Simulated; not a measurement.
# Pr2Au6, PBE: a self-consistent calculation at fixed positions

Program: an electronic-structure code (development build), plane waves with its own PAW datasets. The cell is a known structure type with other elements put in, at an estimated volume. It was generated, and needn't be a real material.

## Input

Lengths are in Å, energies in eV and positions fractional. Keys for the starting density, mixing and convergence are left out.

```yaml
crystal:
  lattice:
    - [6.38262734, 0.0, 0.0]
    - [0.0, 4.95484215, 0.0]
    - [0.0, 0.0, 5.05661326]
  atoms:
    - { symbol: Pr, position: [0.0, 0.0, 0.655] }
    - { symbol: Pr, position: [0.5, 0.5, 0.345] }
    - { symbol: Au, position: [0.0, 0.5, 0.345] }
    - { symbol: Au, position: [0.5, 0.0, 0.655] }
    - { symbol: Au, position: [0.25, 0.0, 0.155] }
    - { symbol: Au, position: [0.75, 0.0, 0.155] }
    - { symbol: Au, position: [0.75, 0.5, 0.845] }
    - { symbol: Au, position: [0.25, 0.5, 0.845] }
kpoints:
  mp_grid: { grid: [3, 4, 4], shift: [0.0, 0.5, 0.0] }
magnetization:
  spin_polarized: true
scf:
  occupations: { method: fermi_dirac }
hamiltonian:
  pseudopotentials: { kind: paw }
  xc: pbe
basis:
  ecutwfc: 420
```

## Result

- Free energy: -92769.7889 eV per cell, -11596.2236 eV per atom (its zero depends on the PAW datasets)
- Energy extrapolated to zero smearing: -92769.5805 eV per cell
- Valence electrons: 140
- k-points at the start of the run: 24 (the crystal's symmetry wasn't imposed)
- Spin: collinear
- Total spin moment of the cell: about 0.0 μB

Electrons near each atom are the smooth valence density's integral over a sphere (radii in Å: Pr 1.40, Au 1.40). The spheres may overlap, only waves up to 11 Å⁻¹ are summed, and the values aren't ionic charges. The spin moments are the program's own, from other spheres that don't overlap.

| Atom | Electrons | Spin moment, μB |
|---|---|---|
| Pr 1 | 10.54 | -1.96 |
| Pr 2 | 10.54 | 1.96 |
| Au 3 | 17.89 | 0.00 |
| Au 4 | 17.89 | 0.00 |
| Au 5 | 17.90 | 0.00 |
| Au 6 | 17.90 | 0.00 |
| Au 7 | 17.90 | 0.00 |
| Au 8 | 17.90 | 0.00 |

Long-wave Fourier components of the smooth valence density, as its integral over the cell times exp(-iG·r), in electrons:

| h k l | d, Å | Re | Im |
|---|---|---|---|
| 0 0 1 | 5.057 | 7.30 | 0.00 |
| 1 0 1 | 3.963 | 0.00 | -10.8 |
| 1 0 -1 | 3.963 | 0.00 | 10.8 |
| 1 1 0 | 3.914 | -13.0 | 0.00 |
| 1 -1 0 | 3.914 | -13.0 | 0.00 |
| 0 1 1 | 3.539 | 0.00 | -10.7 |
| 0 1 -1 | 3.539 | 0.00 | 10.7 |
| 2 0 0 | 3.191 | -12.4 | 0.00 |
| 1 1 1 | 3.095 | 7.00 | 0.00 |
| 1 1 -1 | 3.095 | 7.00 | 0.00 |
| 1 -1 1 | 3.095 | 7.00 | 0.00 |
| 1 -1 -1 | 3.095 | 7.00 | 0.00 |
| 2 0 1 | 2.699 | -41.0 | 0.00 |
| 2 0 -1 | 2.699 | -41.0 | 0.00 |

This state isn't known to be the ground state. An open f shell has many self-consistent states, and a run often ends in a higher one.
